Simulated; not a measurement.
# Pt2HgCd, PBE with spin-orbit coupling: a self-consistent calculation at fixed positions

Program: an electronic-structure code (development build), plane waves with its own PAW datasets. The cell is a known structure type with other elements put in, then strained and with its atoms displaced. It was generated, and needn't be a real material.

## Input

Lengths are in Å, energies in eV and positions fractional. Keys for the starting density, mixing and convergence are left out.

```yaml
crystal:
  lattice:
    - [3.056927, -0.00198, -0.005591]
    - [-0.00198, 3.072811, -0.010911]
    - [-0.013958, -0.027241, 7.682228]
  atoms:
    - { symbol: Pt, position: [0.483379, 0.502755, 0.228411] }
    - { symbol: Pt, position: [0.519264, 0.512234, 0.766129] }
    - { symbol: Hg, position: [0.005405, 0.001353, 0.005336] }
    - { symbol: Cd, position: [0.999188, 0.000584, 0.499646] }
kpoints:
  mp_grid: { grid: [6, 6, 3], shift: [0.0, 0.5, 0.5] }
magnetization:
  noncollinear: true
  spin_orbit: true
scf:
  occupations: { method: fermi_dirac, width: 0.0199 }
hamiltonian:
  pseudopotentials: { kind: paw_fr }
  xc: pbe
basis:
  ecutwfc: 420
```

## Result

- Free energy: -47226.7227 eV per cell, -11806.6807 eV per atom (its zero depends on the PAW datasets)
- Energy extrapolated to zero smearing: -47226.7215 eV per cell
- Valence electrons: 76
- k-points at the start of the run: 54
- Spin: spinor wavefunctions, with every site's spin moment under 0.01 μB

Electrons near each atom are the smooth valence density's integral over a sphere (radii in Å: Pt 1.40, Hg 1.40, Cd 1.40). The spheres may overlap, only waves up to 11 Å⁻¹ are summed, and the values aren't ionic charges.

| Atom | Electrons |
|---|---|
| Pt 1 | 16.89 |
| Pt 2 | 16.83 |
| Hg 3 | 18.80 |
| Cd 4 | 18.73 |

Long-wave Fourier components of the smooth valence density, as its integral over the cell times exp(-iG·r), in electrons:

| h k l | d, Å | Re | Im |
|---|---|---|---|
| 0 0 1 | 7.682 | 3.71 | -0.59 |
| 0 0 2 | 3.841 | 4.70 | -1.80 |
| 0 1 0 | 3.073 | 4.25 | 0.89 |
| 1 0 0 | 3.057 | 4.33 | -0.18 |
| 0 1 -1 | 2.860 | -2.87 | 0.49 |
| 0 1 1 | 2.846 | -4.10 | -0.39 |
| 1 0 -1 | 2.844 | -1.15 | -0.05 |
| 1 0 1 | 2.837 | -5.79 | -0.93 |
| 0 0 3 | 2.561 | -7.59 | -1.49 |
| 0 1 -2 | 2.408 | 37.7 | -0.85 |
| 1 0 -2 | 2.396 | 37.8 | -0.38 |
| 0 1 2 | 2.391 | 37.2 | -0.94 |
| 1 0 2 | 2.388 | 36.7 | -0.48 |
| 1 -1 0 | 2.169 | 33.4 | 0.43 |

This state isn't known to be the ground state.
